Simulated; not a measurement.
# In5IrYb, r2SCAN: a self-consistent calculation at fixed positions

Program: an electronic-structure code (development build), plane waves with its own PAW datasets. The cell is strained, with displaced atoms. It was generated, and needn't be a real material.

## Input

Lengths are in Å, energies in eV and positions fractional. Keys for the starting density, mixing and convergence are left out.

```yaml
crystal:
  lattice:
    - [4.385454, 0.017075, -0.031166]
    - [0.017075, 4.508871, 0.052192]
    - [-0.049938, 0.083628, 7.327033]
  atoms:
    - { symbol: In, position: [0.476355, 0.509881, 0.993855] }
    - { symbol: Ir, position: [0.980718, 0.012327, 0.496204] }
    - { symbol: In, position: [0.491361, 0.006902, 0.295698] }
    - { symbol: In, position: [0.000629, 0.503102, 0.316377] }
    - { symbol: In, position: [0.490808, 0.969991, 0.707811] }
    - { symbol: In, position: [0.986427, 0.493232, 0.686792] }
    - { symbol: Yb, position: [0.969802, 0.020636, 0.996997] }
kpoints:
  mp_grid: { grid: [4, 4, 3], shift: [0.5, 0.5, 0.0] }
magnetization:
  spin_polarized: false
scf:
  occupations: { method: fermi_dirac }
  lower_state_search: standard
hamiltonian:
  pseudopotentials: { kind: paw }
  xc: r2scan
basis:
  ecutwfc: 500
```

## Result

- Free energy: -53816.1193 eV per cell, -7688.0170 eV per atom (its zero depends on the PAW datasets)
- Energy extrapolated to zero smearing: -53816.0634 eV per cell
- Valence electrons: 106
- k-points at the start of the run: 24
- Spin: not polarised

Electrons near each atom are the smooth valence density's integral over a sphere (radii in Å: In 1.40, Ir 1.40, Yb 1.40). The spheres may overlap, only waves up to 11 Å⁻¹ are summed, and the values aren't ionic charges.

| Atom | Electrons |
|---|---|
| In 1 | 11.59 |
| Ir 2 | 16.34 |
| In 3 | 11.69 |
| In 4 | 11.72 |
| In 5 | 11.68 |
| In 6 | 11.71 |
| Yb 7 | 22.17 |

Long-wave Fourier components of the smooth valence density, as the integral over the cell of the density times exp(-iG·r), in electrons:

| h k l | d, Å | Re | Im |
|---|---|---|---|
| 0 0 1 | 7.325 | 2.79 | 0.66 |
| 0 1 0 | 4.508 | 23.0 | -1.81 |
| 1 0 0 | 4.385 | 22.7 | 3.57 |
| 0 1 1 | 3.879 | -2.14 | -1.61 |
| 0 1 -1 | 3.800 | 0.92 | -0.69 |
| 1 0 -1 | 3.786 | -4.38 | 0.98 |
| 1 0 1 | 3.739 | -5.67 | 0.38 |
| 0 0 2 | 3.663 | 11.9 | 2.52 |
| 1 1 0 | 3.156 | 3.84 | -0.68 |
| 1 -1 0 | 3.131 | 2.48 | 8.79 |
| 1 -1 -1 | 2.906 | 24.3 | 4.53 |
| 1 1 1 | 2.905 | 26.0 | 2.48 |
| 1 1 -1 | 2.892 | 20.7 | 1.43 |
| 0 1 2 | 2.875 | 16.4 | -2.53 |

This state isn't known to be the ground state.
